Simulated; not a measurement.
# BiRbF5, a composed functional: a self-consistent calculation at fixed positions

Program: an electronic-structure code (development build), plane waves with its own PAW datasets. The cell is a crystal's, with a point defect. It was generated, and needn't be a real material.

## Input

Lengths are in Å, energies in eV and positions fractional. Keys for the starting density, mixing and convergence are left out.

```yaml
crystal:
  lattice:
    - [3.768071, 2.160222, 2.746685]
    - [-3.770298, 2.350437, 2.588916]
    - [0.163617, -4.241082, 2.43957]
  atoms:
    - { symbol: Bi, position: [0.995748, 0.003099, 0.003769] }
    - { symbol: Rb, position: [0.481068, 0.488394, 0.500346] }
    - { symbol: F, position: [0.087646, 0.717298, 0.779927] }
    - { symbol: F, position: [0.782129, 0.116466, 0.713487] }
    - { symbol: F, position: [0.293125, 0.198107, 0.876083] }
    - { symbol: F, position: [0.899476, 0.271537, 0.188572] }
    - { symbol: F, position: [0.20029, 0.903111, 0.290274] }
kpoints:
  mp_grid: { grid: [4, 4, 4], shift: [0.0, 0.5, 0.0] }
magnetization:
  spin_polarized: false
scf:
  occupations: { method: fermi_dirac }
  lower_state_search: "off"
hamiltonian:
  pseudopotentials: { kind: paw }
  xc: { exchange: pbe, correlation: lda }
total_charge: -2
basis:
  ecutwfc: 420
```

## Result

- Free energy: -19872.5548 eV per cell, -2838.9364 eV per atom (its zero depends on the PAW datasets)
- Energy extrapolated to zero smearing: -19872.5124 eV per cell
- Valence electrons: 61
- k-points at the start of the run: 32
- Spin: not polarised

Electrons near each atom are the smooth valence density's integral over a sphere (radii in Å: Bi 1.40, Rb 1.40, F 0.96). The spheres may overlap, only waves up to 11 Å⁻¹ are summed, and the values aren't ionic charges.

| Atom | Electrons |
|---|---|
| Bi 1 | 15.24 |
| Rb 2 | 7.57 |
| F 3 | 6.96 |
| F 4 | 6.87 |
| F 5 | 6.84 |
| F 6 | 7.13 |
| F 7 | 6.90 |

Long-wave Fourier components of the smooth valence density, as its integral over the cell times exp(-iG·r), in electrons:

| h k l | d, Å | Re | Im |
|---|---|---|---|
| 1 0 0 | 5.104 | 17.2 | -5.93 |
| 0 1 0 | 5.047 | 15.0 | -7.31 |
| 0 0 1 | 4.806 | 10.1 | 4.66 |
| 0 1 -1 | 3.834 | 13.5 | -5.02 |
| 1 -1 0 | 3.763 | 6.82 | -3.27 |
| 1 0 -1 | 3.663 | 16.1 | -0.81 |
| 1 1 0 | 3.437 | 21.9 | 1.09 |
| 1 0 1 | 3.355 | 13.5 | -3.56 |
| 0 1 1 | 3.209 | 11.6 | -4.28 |
| 1 1 -1 | 3.068 | 15.0 | 2.91 |
| 1 -1 1 | 3.063 | 6.19 | 0.61 |
| 1 -1 -1 | 2.871 | 5.82 | -2.55 |
| 1 1 1 | 2.585 | -15.6 | -5.58 |
| 2 0 0 | 2.552 | 0.45 | 3.10 |

This state isn't known to be the ground state.
